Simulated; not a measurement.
# La2NiO4, r2SCAN +U: a self-consistent calculation at fixed positions

Program: an electronic-structure code (development build), plane waves with its own PAW datasets. The cell matches entry 2002192 of the Crystallography Open Database, at 0.998 times its volume per atom.

## Input

Lengths are in Å, energies in eV and positions fractional. Keys for the starting density, mixing and convergence are left out.

```yaml
crystal:
  lattice:
    - [-1.93304486, 1.93304486, 6.3182438]
    - [1.93304486, -1.93304486, 6.3182438]
    - [1.93304486, 1.93304486, -6.3182438]
  atoms:
    - { symbol: La, position: [0.3614, 0.3614, 0.0] }
    - { symbol: La, position: [0.6386, 0.6386, 0.0] }
    - { symbol: Ni, position: [0.0, 0.0, 0.0] }
    - { symbol: O, position: [0.5, 0.0, 0.5] }
    - { symbol: O, position: [0.0, 0.5, 0.5] }
    - { symbol: O, position: [0.177, 0.177, 0.0] }
    - { symbol: O, position: [0.823, 0.823, 0.0] }
kpoints:
  mp_grid: { grid: [5, 5, 7], shift: [0.5, 0.5, 0.5] }
magnetization:
  spin_polarized: true
scf:
  occupations: { method: fermi_dirac, width: 0.1329 }
hamiltonian:
  pseudopotentials: { kind: paw }
  xc: r2scan
  hubbard:
    projectors: all-electron-ortho-atomic
    sites: [{ species: Ni, l: d, u_eff: 3.25 }]
basis:
  ecutwfc: 500
```

## Result

- Free energy: -20658.5100 eV per cell, -2951.2157 eV per atom (its zero depends on the PAW datasets)
- Energy extrapolated to zero smearing: -20658.5053 eV per cell
- Valence electrons: 64
- k-points at the start of the run: 54
- Spin: collinear
- Total spin moment of the cell: about 2.0 μB

Electrons near each atom are the smooth valence density's integral over a sphere (radii in Å: La 1.40, Ni 1.38, O 0.95). The spheres may overlap, only waves up to 11 Å⁻¹ are summed, and the values aren't ionic charges. The spin moments are the program's own, from other spheres that don't overlap.

| Atom | Electrons | Spin moment, μB |
|---|---|---|
| La 1 | 8.18 | 0.00 |
| La 2 | 8.18 | 0.00 |
| Ni 3 | 18.17 | 1.67 |
| O 4 | 5.80 | 0.07 |
| O 5 | 5.80 | 0.07 |
| O 6 | 5.67 | 0.05 |
| O 7 | 5.67 | 0.05 |

Eigenvalues of the Hubbard occupation matrices (spin up; spin down):

- Ni 3 3d: 0.99 0.99 0.99 0.99 0.99; 0.12 0.18 0.99 0.99 0.99

Long-wave Fourier components of the smooth valence density, as its integral over the cell times exp(-iG·r), in electrons:

| h k l | d, Å | Re | Im |
|---|---|---|---|
| 1 1 -1 | 6.318 | 18.3 | 0.00 |
| 0 1 -1 | 3.697 | 12.1 | 0.00 |
| 0 1 0 | 3.697 | 12.1 | 0.00 |
| 1 0 0 | 3.697 | 12.1 | 0.00 |
| 1 0 -1 | 3.697 | 12.1 | 0.00 |
| 2 2 -2 | 3.159 | 12.6 | 0.00 |
| 1 2 -2 | 2.848 | 10.8 | 0.00 |
| 1 2 -1 | 2.848 | 10.8 | 0.00 |
| 2 1 -1 | 2.848 | 10.8 | 0.00 |
| 2 1 -2 | 2.848 | 10.8 | 0.00 |
| 1 -1 0 | 2.734 | 19.7 | 0.00 |
| 0 0 1 | 2.734 | 19.7 | 0.00 |
| 0 2 -1 | 2.509 | -1.57 | 0.00 |
| 1 1 0 | 2.509 | -1.57 | 0.00 |

This state isn't known to be the ground state.
